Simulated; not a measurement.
# O16Cs8As4Sn4, r2SCAN: a self-consistent calculation at fixed positions

Program: an electronic-structure code (development build), plane waves with its own PAW datasets. The cell is disordered. It was generated, and needn't be a real material.

## Input

Lengths are in Å, energies in eV and positions fractional. Keys for the starting density, mixing and convergence are left out.

```yaml
crystal:
  lattice:
    - [10.083145, 1.151816, 0.798638]
    - [-0.592466, 8.897808, -0.311377]
    - [1.877704, 0.018982, 8.379101]
  atoms:
    - { symbol: O, position: [0.078957, 0.894267, 0.77927] }
    - { symbol: O, position: [0.555922, 0.548597, 0.339727] }
    - { symbol: O, position: [0.764263, 0.268611, 0.559651] }
    - { symbol: O, position: [0.954685, 0.552612, 0.355704] }
    - { symbol: Cs, position: [0.045867, 0.85661, 0.394115] }
    - { symbol: Cs, position: [0.365114, 0.194465, 0.833745] }
    - { symbol: Cs, position: [0.699189, 0.273696, 0.118083] }
    - { symbol: Cs, position: [0.79841, 0.565036, 0.702372] }
    - { symbol: O, position: [0.809525, 0.029367, 0.270387] }
    - { symbol: O, position: [0.67119, 0.135489, 0.429953] }
    - { symbol: O, position: [0.64251, 0.048849, 0.754955] }
    - { symbol: O, position: [0.664687, 0.429988, 0.44742] }
    - { symbol: As, position: [0.959355, 0.008542, 0.030423] }
    - { symbol: As, position: [0.319384, 0.97068, 0.132417] }
    - { symbol: As, position: [0.294331, 0.069334, 0.416861] }
    - { symbol: As, position: [0.479741, 0.799289, 0.2194] }
    - { symbol: Sn, position: [0.333538, 0.494338, 0.621425] }
    - { symbol: Sn, position: [0.940134, 0.241154, 0.319699] }
    - { symbol: Sn, position: [0.46752, 0.531675, 0.930337] }
    - { symbol: Sn, position: [0.819748, 0.924404, 0.81649] }
    - { symbol: O, position: [0.65582, 0.942573, 0.062425] }
    - { symbol: O, position: [0.489732, 0.100663, 0.460056] }
    - { symbol: O, position: [0.241457, 0.878988, 0.576178] }
    - { symbol: O, position: [0.630752, 0.990896, 0.278212] }
    - { symbol: O, position: [0.519355, 0.312074, 0.524494] }
    - { symbol: O, position: [0.572772, 0.768758, 0.937511] }
    - { symbol: O, position: [0.156255, 0.623276, 0.560626] }
    - { symbol: O, position: [0.549529, 0.057524, 0.984283] }
    - { symbol: Cs, position: [0.805066, 0.696023, 0.151199] }
    - { symbol: Cs, position: [0.025465, 0.206177, 0.707818] }
    - { symbol: Cs, position: [0.244241, 0.399721, 0.282658] }
    - { symbol: Cs, position: [0.516668, 0.804359, 0.582879] }
kpoints:
  mp_grid: { grid: [2, 2, 3], shift: [0.5, 0.0, 0.0] }
magnetization:
  spin_polarized: false
scf:
  occupations: { method: fermi_dirac }
  lower_state_search: "off"
hamiltonian:
  pseudopotentials: { kind: paw }
  xc: r2scan
basis:
  ecutwfc: 500
```

## Result

- Free energy: -98151.5194 eV per cell, -3067.2350 eV per atom (its zero depends on the PAW datasets)
- Energy extrapolated to zero smearing: -98151.2528 eV per cell
- Valence electrons: 284
- k-points at the start of the run: 6
- Spin: not polarised

Electrons near each atom are the smooth valence density's integral over a sphere (radii in Å: O 0.95, Cs 1.40, As 1.40, Sn 1.40). The spheres may overlap, only waves up to 11 Å⁻¹ are summed, and the values aren't ionic charges.

| Atom | Electrons |
|---|---|
| O 1 | 5.36 |
| O 2 | 5.38 |
| O 3 | 5.38 |
| O 4 | 5.41 |
| Cs 5 | 6.73 |
| Cs 6 | 6.72 |
| Cs 7 | 6.72 |
| Cs 8 | 6.71 |
| O 9 | 5.47 |
| O 10 | 5.27 |
| O 11 | 5.38 |
| O 12 | 5.25 |
| As 13 | 13.93 |
| As 14 | 13.93 |
| As 15 | 13.92 |
| As 16 | 13.67 |
| Sn 17 | 11.99 |
| Sn 18 | 11.99 |
| Sn 19 | 12.04 |
| Sn 20 | 12.14 |
| O 21 | 5.46 |
| O 22 | 5.40 |
| O 23 | 5.35 |
| O 24 | 5.35 |
| O 25 | 5.34 |
| O 26 | 5.44 |
| O 27 | 5.39 |
| O 28 | 5.33 |
| Cs 29 | 6.72 |
| Cs 30 | 6.72 |
| Cs 31 | 6.72 |
| Cs 32 | 6.72 |

Long-wave Fourier components of the smooth valence density, as its integral over the cell times exp(-iG·r), in electrons:

| h k l | d, Å | Re | Im |
|---|---|---|---|
| 1 0 0 | 9.714 | -34.4 | 13.8 |
| 0 1 0 | 8.897 | 49.5 | -1.24 |
| 0 0 1 | 8.193 | -17.7 | -24.8 |
| 1 0 1 | 7.442 | -0.54 | 24.9 |
| 1 1 0 | 6.769 | 14.1 | -2.72 |
| 1 -1 0 | 6.371 | 3.49 | 15.4 |
| 0 1 -1 | 6.223 | 30.9 | 38.6 |
| 0 1 1 | 5.848 | 23.1 | 5.20 |
| 1 -1 1 | 5.737 | 29.7 | 47.2 |
| 1 1 1 | 5.681 | -33.5 | 12.0 |
| 1 0 -1 | 5.510 | -6.24 | 14.1 |
| 2 0 0 | 4.857 | 10.1 | 18.7 |
| 2 0 1 | 4.856 | 22.6 | 5.36 |
| 1 1 -1 | 4.853 | 27.9 | -11.2 |

This state isn't known to be the ground state.
